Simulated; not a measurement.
# Fe2Sb8, r2SCANh: a self-consistent calculation at fixed positions

Program: an electronic-structure code (development build), plane waves with its own PAW datasets. The cell is a known structure type with other elements put in, at an estimated volume. It was generated, and needn't be a real material.

## Input

Lengths are in Å, energies in eV and positions fractional. Keys for the starting density, mixing and convergence are left out.

```yaml
crystal:
  lattice:
    - [6.133967, 0.0, 0.0]
    - [3.066984, -6.430102, 0.0]
    - [2.368522, 0.0, -6.288027]
  atoms:
    - { symbol: Fe, position: [0.06241, 0.87518, 0.75] }
    - { symbol: Fe, position: [0.93759, 0.12482, 0.25] }
    - { symbol: Sb, position: [0.36236, 0.82282, 0.32203] }
    - { symbol: Sb, position: [0.81482, 0.82282, 0.17797] }
    - { symbol: Sb, position: [0.63764, 0.17718, 0.67797] }
    - { symbol: Sb, position: [0.18518, 0.17718, 0.82203] }
    - { symbol: Sb, position: [0.49503, 0.5577, 0.81004] }
    - { symbol: Sb, position: [0.94727, 0.5577, 0.68996] }
    - { symbol: Sb, position: [0.50497, 0.4423, 0.18996] }
    - { symbol: Sb, position: [0.05273, 0.4423, 0.31004] }
kpoints:
  mp_grid: { grid: [2, 2, 2], shift: [0, 0, 0] }
magnetization:
  spin_polarized: false
scf:
  occupations: { method: fermi_dirac }
hamiltonian:
  pseudopotentials: { kind: paw }
  xc: r2scanh
basis:
  ecutwfc: 500
```

## Result

The hybrid ran on the mesh above. Its free energy and density were then corrected to a 4×3×3 mesh, by adding the change that an r2SCAN run showed between the two meshes.

- Free energy: -60956.3714 eV per cell, -6095.6371 eV per atom (its zero depends on the PAW datasets)
- Valence electrons: 152
- k-points at the start of the run: 6
- Spin: not polarised

Electrons near each atom are the smooth valence density's integral over a sphere (radii in Å: Fe 1.40, Sb 1.40). The spheres may overlap, only waves up to 11 Å⁻¹ are summed, and the values aren't ionic charges.

| Atom | Electrons |
|---|---|
| Fe 1 | 15.43 |
| Fe 2 | 15.43 |
| Sb 3 | 13.28 |
| Sb 4 | 13.28 |
| Sb 5 | 13.28 |
| Sb 6 | 13.28 |
| Sb 7 | 13.39 |
| Sb 8 | 13.39 |
| Sb 9 | 13.39 |
| Sb 10 | 13.39 |

Long-wave Fourier components of the smooth valence density, as its integral over the cell times exp(-iG·r), in electrons:

| h k l | d, Å | Re | Im |
|---|---|---|---|
| 0 1 0 | 6.430 | -4.62 | 0.00 |
| 1 0 0 | 5.242 | 18.8 | 0.00 |
| 1 1 0 | 5.242 | 18.8 | 0.00 |
| 1 0 1 | 4.870 | 1.43 | 0.00 |
| 1 1 1 | 4.870 | -1.43 | 0.00 |
| 0 1 1 | 4.496 | 2.69 | 0.00 |
| 0 1 -1 | 4.496 | -2.69 | 0.00 |
| 1 0 -1 | 3.509 | -12.0 | 0.00 |
| 1 1 -1 | 3.509 | 12.0 | 0.00 |
| 1 -1 0 | 3.435 | 13.0 | 0.00 |
| 1 2 0 | 3.435 | 13.0 | 0.00 |
| 1 2 1 | 3.324 | -60.7 | 0.00 |
| 1 -1 1 | 3.324 | 60.7 | 0.00 |
| 0 2 0 | 3.215 | 5.12 | 0.00 |

This state isn't known to be the ground state.
